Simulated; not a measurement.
# CaZn2As2, PBE: a self-consistent calculation at fixed positions

Program: an electronic-structure code (development build), plane waves with its own PAW datasets. The cell is a known structure type with other elements put in, then strained and with its atoms displaced. It was generated, and needn't be a real material.

## Input

Lengths are in Å, energies in eV and positions fractional. Keys for the starting density, mixing and convergence are left out.

```yaml
crystal:
  lattice:
    - [2.194542, 3.796268, 0.00472]
    - [-2.191624, 3.794584, 0.003946]
    - [0.001272, 0.00822, 7.191821]
  atoms:
    - { symbol: Ca, position: [0.996549, 0.004799, 0.000748] }
    - { symbol: Zn, position: [0.319858, 0.334893, 0.641947] }
    - { symbol: Zn, position: [0.658887, 0.653656, 0.354509] }
    - { symbol: As, position: [0.350502, 0.332821, 0.240069] }
    - { symbol: As, position: [0.647186, 0.680722, 0.754963] }
kpoints:
  mp_grid: { grid: [5, 5, 3], shift: [0.5, 0.0, 0.5] }
magnetization:
  spin_polarized: false
scf:
  occupations: { method: fermi_dirac }
  lower_state_search: "off"
hamiltonian:
  pseudopotentials: { kind: paw }
  xc: pbe
basis:
  ecutwfc: 420
```

## Result

- Free energy: -18170.0890 eV per cell, -3634.0178 eV per atom (its zero depends on the PAW datasets)
- Energy extrapolated to zero smearing: -18170.0884 eV per cell
- Valence electrons: 64
- k-points at the start of the run: 38
- Spin: not polarised

Electrons near each atom are the smooth valence density's integral over a sphere (radii in Å: Ca 1.40, Zn 1.40, As 1.40). The spheres may overlap, only waves up to 11 Å⁻¹ are summed, and the values aren't ionic charges.

| Atom | Electrons |
|---|---|
| Ca 1 | 8.40 |
| Zn 2 | 11.06 |
| Zn 3 | 11.07 |
| As 4 | 14.06 |
| As 5 | 14.05 |

Long-wave Fourier components of the smooth valence density, as its integral over the cell times exp(-iG·r), in electrons:

| h k l | d, Å | Re | Im |
|---|---|---|---|
| 0 0 1 | 7.192 | -3.75 | -0.17 |
| 1 0 0 | 3.799 | -16.3 | -0.56 |
| 0 1 0 | 3.796 | -14.1 | -0.10 |
| 1 1 0 | 3.795 | -12.4 | -0.59 |
| 0 0 2 | 3.596 | -20.2 | -0.86 |
| 1 0 1 | 3.361 | 5.62 | 1.06 |
| 1 1 1 | 3.360 | 18.0 | -1.26 |
| 0 1 1 | 3.359 | 4.07 | 1.15 |
| 1 0 -1 | 3.357 | 15.9 | -0.36 |
| 0 1 -1 | 3.356 | 18.9 | -1.39 |
| 1 1 -1 | 3.353 | 3.65 | 2.60 |
| 1 0 2 | 2.613 | 3.00 | -0.59 |
| 1 1 2 | 2.613 | 29.3 | 1.75 |
| 0 1 2 | 2.612 | 1.04 | -0.90 |

This state isn't known to be the ground state.
